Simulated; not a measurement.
# Er4Si4, a composed functional: a self-consistent calculation at fixed positions

Program: an electronic-structure code (development build), plane waves with its own PAW datasets. The cell is disordered. It was generated, and needn't be a real material.

## Input

Lengths are in Å, energies in eV and positions fractional. Keys for the starting density, mixing and convergence are left out.

```yaml
crystal:
  lattice:
    - [5.318375, -0.432288, 0.620568]
    - [-0.978666, 5.727813, -0.975976]
    - [-0.043552, -0.381524, 6.122903]
  atoms:
    - { symbol: Er, position: [0.532033, 0.5082, 0.587812] }
    - { symbol: Er, position: [0.128146, 0.844402, 0.821922] }
    - { symbol: Er, position: [0.059594, 0.652045, 0.287107] }
    - { symbol: Er, position: [0.632074, 0.266519, 0.981976] }
    - { symbol: Si, position: [0.167656, 0.116155, 0.493238] }
    - { symbol: Si, position: [0.828548, 0.194666, 0.34697] }
    - { symbol: Si, position: [0.522589, 0.712493, 0.041711] }
    - { symbol: Si, position: [0.759967, 0.965829, 0.606297] }
kpoints:
  mp_grid: { grid: [4, 3, 3], shift: [0.5, 0.0, 0.5] }
magnetization:
  spin_polarized: false
scf:
  occupations: { method: fermi_dirac }
  lower_state_search: "off"
hamiltonian:
  pseudopotentials: { kind: paw }
  xc: { exchange: { slater: 0.57, rpbe: 0.43 }, correlation: pbe }
basis:
  ecutwfc: 420
```

## Result

- Free energy: -50127.1811 eV per cell, -6265.8976 eV per atom (its zero depends on the PAW datasets)
- Energy extrapolated to zero smearing: -50126.1733 eV per cell
- Valence electrons: 104
- k-points at the start of the run: 18
- Spin: not polarised

Electrons near each atom are the smooth valence density's integral over a sphere (radii in Å: Er 1.40, Si 1.40). The spheres may overlap, only waves up to 11 Å⁻¹ are summed, and the values aren't ionic charges.

| Atom | Electrons |
|---|---|
| Er 1 | 20.25 |
| Er 2 | 20.08 |
| Er 3 | 20.20 |
| Er 4 | 20.13 |
| Si 5 | 3.61 |
| Si 6 | 3.53 |
| Si 7 | 3.18 |
| Si 8 | 3.72 |

Long-wave Fourier components of the smooth valence density, as its integral over the cell times exp(-iG·r), in electrons:

| h k l | d, Å | Re | Im |
|---|---|---|---|
| 0 0 1 | 5.968 | 2.57 | 9.46 |
| 0 1 0 | 5.568 | -16.2 | 12.2 |
| 1 0 0 | 5.176 | -0.52 | 0.33 |
| 0 1 -1 | 4.560 | 14.7 | -21.1 |
| 1 -1 0 | 4.359 | -10.6 | -37.4 |
| 1 0 1 | 4.027 | 2.62 | -9.97 |
| 1 -1 1 | 3.930 | -15.5 | 4.03 |
| 1 0 -1 | 3.803 | -1.05 | 19.6 |
| 0 1 1 | 3.712 | 15.9 | -1.22 |
| 1 1 0 | 3.400 | 40.5 | 21.5 |
| 1 -1 -1 | 3.216 | -29.8 | -30.8 |
| 1 1 -1 | 3.070 | -4.57 | -15.3 |
| 0 0 2 | 2.984 | 0.58 | 7.74 |
| 0 1 -2 | 2.886 | 4.33 | -44.8 |

This state isn't known to be the ground state.
